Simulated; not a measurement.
# Cd6Sn2, r2SCAN: a self-consistent calculation at fixed positions

Program: an electronic-structure code (development build), plane waves with its own PAW datasets. The cell is a known structure type with other elements put in, at an estimated volume. It was generated, and needn't be a real material.

## Input

Lengths are in Å, energies in eV and positions fractional. Keys for the starting density, mixing and convergence are left out.

```yaml
crystal:
  lattice:
    - [6.302879, 0.0, 0.0]
    - [0.0, 4.959643, 0.0]
    - [0.0, 0.0, 5.44183]
  atoms:
    - { symbol: Cd, position: [0.0, 0.5, 0.667] }
    - { symbol: Cd, position: [0.5, 0.0, 0.333] }
    - { symbol: Sn, position: [0.0, 0.0, 0.333] }
    - { symbol: Sn, position: [0.5, 0.5, 0.667] }
    - { symbol: Cd, position: [0.25, 0.0, 0.833] }
    - { symbol: Cd, position: [0.75, 0.0, 0.833] }
    - { symbol: Cd, position: [0.75, 0.5, 0.167] }
    - { symbol: Cd, position: [0.25, 0.5, 0.167] }
kpoints:
  mp_grid: { grid: [3, 4, 4], shift: [0.5, 0.5, 0.0] }
magnetization:
  spin_polarized: false
scf:
  occupations: { method: gaussian, width: 0.1383 }
  lower_state_search: "off"
hamiltonian:
  pseudopotentials: { kind: paw }
  xc: r2scan
basis:
  ecutwfc: 500
```

## Result

- Free energy: -61684.7753 eV per cell, -7710.5969 eV per atom (its zero depends on the PAW datasets)
- Energy extrapolated to zero smearing: -61684.7571 eV per cell
- Valence electrons: 148
- k-points at the start of the run: 12
- Spin: not polarised

Electrons near each atom are the smooth valence density's integral over a sphere (radii in Å: Cd 1.40, Sn 1.40). The spheres may overlap, only waves up to 11 Å⁻¹ are summed, and the values aren't ionic charges.

| Atom | Electrons |
|---|---|
| Cd 1 | 18.79 |
| Cd 2 | 18.79 |
| Sn 3 | 12.27 |
| Sn 4 | 12.27 |
| Cd 5 | 18.78 |
| Cd 6 | 18.78 |
| Cd 7 | 18.78 |
| Cd 8 | 18.78 |

Long-wave Fourier components of the smooth valence density, as its integral over the cell times exp(-iG·r), in electrons:

| h k l | d, Å | Re | Im |
|---|---|---|---|
| 0 0 1 | 5.442 | 5.86 | 0.00 |
| 1 0 1 | 4.119 | 0.00 | 9.97 |
| 1 0 -1 | 4.119 | 0.00 | -9.97 |
| 1 1 0 | 3.898 | -11.4 | 0.00 |
| 1 -1 0 | 3.898 | -11.4 | 0.00 |
| 0 1 1 | 3.666 | 0.00 | 9.73 |
| 0 1 -1 | 3.666 | 0.00 | -9.73 |
| 1 1 1 | 3.169 | 5.39 | 0.00 |
| 1 1 -1 | 3.169 | 5.39 | 0.00 |
| 1 -1 1 | 3.169 | 5.39 | 0.00 |
| 1 -1 -1 | 3.169 | 5.39 | 0.00 |
| 2 0 0 | 3.151 | -10.8 | 0.00 |
| 2 0 1 | 2.727 | -44.9 | 0.00 |
| 2 0 -1 | 2.727 | -44.9 | 0.00 |

This state isn't known to be the ground state.
